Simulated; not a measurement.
# Cs2Y2Zn2S6, a composed functional: a self-consistent calculation at fixed positions

Program: an electronic-structure code (development build), plane waves with its own PAW datasets. The cell is a known structure type with other elements put in, then strained and with its atoms displaced. It was generated, and needn't be a real material.

## Input

Lengths are in Å, energies in eV and positions fractional. Keys for the starting density, mixing and convergence are left out.

```yaml
crystal:
  lattice:
    - [4.047379, -0.101608, -0.029336]
    - [2.213296, -7.637216, 0.026991]
    - [0.076574, 0.058272, -10.617063]
  atoms:
    - { symbol: Cs, position: [0.653952, 0.529997, 0.715911] }
    - { symbol: Cs, position: [0.286753, 0.46471, 0.271927] }
    - { symbol: "Y", position: [0.058288, 0.953613, 0.996362] }
    - { symbol: "Y", position: [0.944992, 0.057518, 0.513884] }
    - { symbol: Zn, position: [0.455211, 0.122389, 0.761176] }
    - { symbol: Zn, position: [0.567661, 0.916922, 0.213683] }
    - { symbol: S, position: [0.313706, 0.262596, 0.937987] }
    - { symbol: S, position: [0.690235, 0.77188, 0.461991] }
    - { symbol: S, position: [0.690245, 0.746504, 0.052317] }
    - { symbol: S, position: [0.382525, 0.216606, 0.547015] }
    - { symbol: S, position: [0.045267, 0.896067, 0.748675] }
    - { symbol: S, position: [0.001408, 0.120224, 0.258517] }
kpoints:
  mp_grid: { grid: [5, 3, 2], shift: [0.0, 0.5, 0.5] }
magnetization:
  spin_polarized: false
scf:
  occupations: { method: fermi_dirac }
  lower_state_search: "off"
hamiltonian:
  pseudopotentials: { kind: paw }
  xc: { exchange: { rpw86: 0.16, pbe: 0.84 }, correlation: pbe }
basis:
  ecutwfc: 420
```

## Result

- Free energy: -31157.1171 eV per cell, -2596.4264 eV per atom (its zero depends on the PAW datasets)
- Energy extrapolated to zero smearing: -31157.1168 eV per cell
- Valence electrons: 100
- k-points at the start of the run: 15
- Spin: not polarised

Electrons near each atom are the smooth valence density's integral over a sphere (radii in Å: Cs 1.40, Y 1.40, Zn 1.40, S 1.32). The spheres may overlap, only waves up to 11 Å⁻¹ are summed, and the values aren't ionic charges.

| Atom | Electrons |
|---|---|
| Cs 1 | 6.70 |
| Cs 2 | 6.70 |
| Y 3 | 8.82 |
| Y 4 | 9.11 |
| Zn 5 | 11.41 |
| Zn 6 | 11.34 |
| S 7 | 5.32 |
| S 8 | 5.21 |
| S 9 | 5.50 |
| S 10 | 5.65 |
| S 11 | 5.36 |
| S 12 | 5.31 |

Long-wave Fourier components of the smooth valence density, as its integral over the cell times exp(-iG·r), in electrons:

| h k l | d, Å | Re | Im |
|---|---|---|---|
| 0 0 1 | 10.616 | -0.14 | 1.91 |
| 0 1 0 | 7.579 | 30.6 | -3.34 |
| 0 1 -1 | 6.202 | -7.22 | 6.12 |
| 0 1 1 | 6.135 | 12.6 | 6.00 |
| 0 0 2 | 5.308 | -8.77 | -4.50 |
| 0 1 -2 | 4.371 | -1.80 | 6.13 |
| 0 1 2 | 4.324 | 7.82 | 0.10 |
| 1 1 0 | 3.956 | -9.97 | 3.71 |
| 1 0 0 | 3.859 | -8.44 | 0.43 |
| 0 2 0 | 3.789 | 10.3 | -1.88 |
| 1 1 1 | 3.721 | -5.91 | 2.84 |
| 1 1 -1 | 3.693 | -0.22 | -4.68 |
| 1 0 1 | 3.647 | 2.59 | -6.77 |
| 1 0 -1 | 3.607 | -4.38 | -2.60 |

This state isn't known to be the ground state.
